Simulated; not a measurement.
# As2CaCo2, HSE06: a self-consistent calculation at fixed positions

Program: an electronic-structure code (development build), plane waves with its own PAW datasets. The cell is a known structure type with other elements put in, at an estimated volume. It was generated, and needn't be a real material.

## Input

Lengths are in Å, energies in eV and positions fractional. Keys for the starting density, mixing and convergence are left out.

```yaml
crystal:
  lattice:
    - [4.039757, 0.0, 0.0]
    - [-2.019879, 3.498535, 0.0]
    - [0.0, 0.0, 6.804108]
  atoms:
    - { symbol: As, position: [0.3333, 0.6667, 0.2583] }
    - { symbol: As, position: [0.6667, 0.3333, 0.7417] }
    - { symbol: Ca, position: [0.0, 0.0, 0.0] }
    - { symbol: Co, position: [0.3333, 0.6667, 0.6303], spin: 3.0 }
    - { symbol: Co, position: [0.6667, 0.3333, 0.3697], spin: -3.0 }
kpoints:
  mp_grid: { grid: [5, 5, 3], shift: [0, 0, 0] }
magnetization:
  spin_polarized: true
scf:
  occupations: { method: gaussian, width: 0.2759 }
hamiltonian:
  pseudopotentials: { kind: paw }
  xc: hse06
basis:
  ecutwfc: 420
```

## Result

- Free energy: -21783.6654 eV per cell, -4356.7331 eV per atom (its zero depends on the PAW datasets)
- Energy extrapolated to zero smearing: -21783.6569 eV per cell
- Valence electrons: 74
- k-points at the start of the run: 24
- Spin: collinear
- Total spin moment of the cell: about 0.0 μB

Electrons near each atom are the smooth valence density's integral over a sphere (radii in Å: As 1.40, Ca 1.40, Co 1.39). The spheres may overlap, only waves up to 11 Å⁻¹ are summed, and the values aren't ionic charges. The spin moments are the program's own, from other spheres that don't overlap.

| Atom | Electrons | Spin moment, μB |
|---|---|---|
| As 1 | 14.37 | -0.03 |
| As 2 | 14.37 | 0.03 |
| Ca 3 | 8.46 | 0.00 |
| Co 4 | 16.29 | 2.41 |
| Co 5 | 16.29 | -2.41 |

Long-wave Fourier components of the smooth valence density, as the integral over the cell of the density times exp(-iG·r), in electrons:

| h k l | d, Å | Re | Im |
|---|---|---|---|
| 0 0 1 | 6.804 | -14.4 | 0.00 |
| 0 1 0 | 3.498 | -18.2 | 0.00 |
| 1 0 0 | 3.498 | -18.2 | 0.00 |
| 1 -1 0 | 3.498 | -18.2 | 0.00 |
| 0 0 2 | 3.402 | -17.4 | 0.00 |
| 0 1 1 | 3.111 | 16.8 | 0.00 |
| 0 1 -1 | 3.111 | 13.1 | 0.00 |
| 1 0 1 | 3.111 | 13.1 | 0.00 |
| 1 0 -1 | 3.111 | 16.8 | 0.00 |
| 1 -1 1 | 3.111 | 16.8 | 0.00 |
| 1 -1 -1 | 3.111 | 13.1 | 0.00 |
| 0 1 2 | 2.439 | 31.6 | 0.00 |
| 0 1 -2 | 2.439 | -3.72 | 0.00 |
| 1 0 2 | 2.439 | -3.72 | 0.00 |

This state isn't known to be the ground state.
